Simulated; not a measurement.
# Sr2MoIrO6, r2SCAN: a self-consistent calculation at fixed positions

Program: an electronic-structure code (development build), plane waves with its own PAW datasets. The cell is a known structure type with other elements put in, at an estimated volume. It was generated, and needn't be a real material.

## Input

Lengths are in Å, energies in eV and positions fractional. Keys for the starting density, mixing and convergence are left out.

```yaml
crystal:
  lattice:
    - [0.0, 5.564339, 0.0]
    - [5.564339, 0.0, 0.0]
    - [2.78217, 2.78217, -3.947776]
  atoms:
    - { symbol: Sr, position: [0.75, 0.25, 0.5] }
    - { symbol: Sr, position: [0.25, 0.75, 0.5] }
    - { symbol: Mo, position: [0.5, 0.5, 0.0] }
    - { symbol: Ir, position: [0.0, 0.0, 0.0] }
    - { symbol: O, position: [0.235, 0.235, 0.53] }
    - { symbol: O, position: [0.765, 0.765, 0.47] }
    - { symbol: O, position: [0.248, 0.248, 0.0] }
    - { symbol: O, position: [0.248, 0.752, 0.0] }
    - { symbol: O, position: [0.752, 0.752, 0.0] }
    - { symbol: O, position: [0.752, 0.248, 0.0] }
kpoints:
  mp_grid: { grid: [4, 4, 5], shift: [0.0, 0.0, 0.0] }
magnetization:
  spin_polarized: false
scf:
  occupations: { method: tetrahedron }
  lower_state_search: "off"
hamiltonian:
  pseudopotentials: { kind: paw }
  xc: r2scan
basis:
  ecutwfc: 500
```

## Result

- Free energy: -27443.9326 eV per cell, -2744.3933 eV per atom (its zero depends on the PAW datasets)
- Valence electrons: 87
- k-points at the start of the run: 27
- Spin: not polarised

Electrons near each atom are the smooth valence density's integral over a sphere (radii in Å: Sr 1.40, Mo 1.40, Ir 1.40, O 0.95). The spheres may overlap, only waves up to 11 Å⁻¹ are summed, and the values aren't ionic charges.

| Atom | Electrons |
|---|---|
| Sr 1 | 8.03 |
| Sr 2 | 8.03 |
| Mo 3 | 13.13 |
| Ir 4 | 17.23 |
| O 5 | 5.84 |
| O 6 | 5.84 |
| O 7 | 5.81 |
| O 8 | 5.81 |
| O 9 | 5.81 |
| O 10 | 5.81 |

Long-wave Fourier components of the smooth valence density, as its integral over the cell times exp(-iG·r), in electrons:

| h k l | d, Å | Re | Im |
|---|---|---|---|
| 0 1 0 | 4.548 | 3.99 | 0.00 |
| 0 1 1 | 4.548 | 3.99 | 0.00 |
| 1 0 0 | 4.548 | 3.99 | 0.00 |
| 1 0 1 | 4.548 | 3.99 | 0.00 |
| 0 0 1 | 3.948 | 19.8 | 0.00 |
| 1 1 1 | 3.935 | 19.7 | 0.00 |
| 1 -1 0 | 3.935 | 19.7 | 0.00 |
| 1 1 0 | 2.787 | 16.0 | 0.00 |
| 1 1 2 | 2.787 | 16.0 | 0.00 |
| 1 -1 1 | 2.787 | 16.0 | 0.00 |
| 1 -1 -1 | 2.787 | 16.0 | 0.00 |
| 0 2 1 | 2.782 | 15.9 | 0.00 |
| 2 0 1 | 2.782 | 15.9 | 0.00 |
| 0 1 -1 | 2.379 | -0.05 | 0.00 |

This state isn't known to be the ground state.
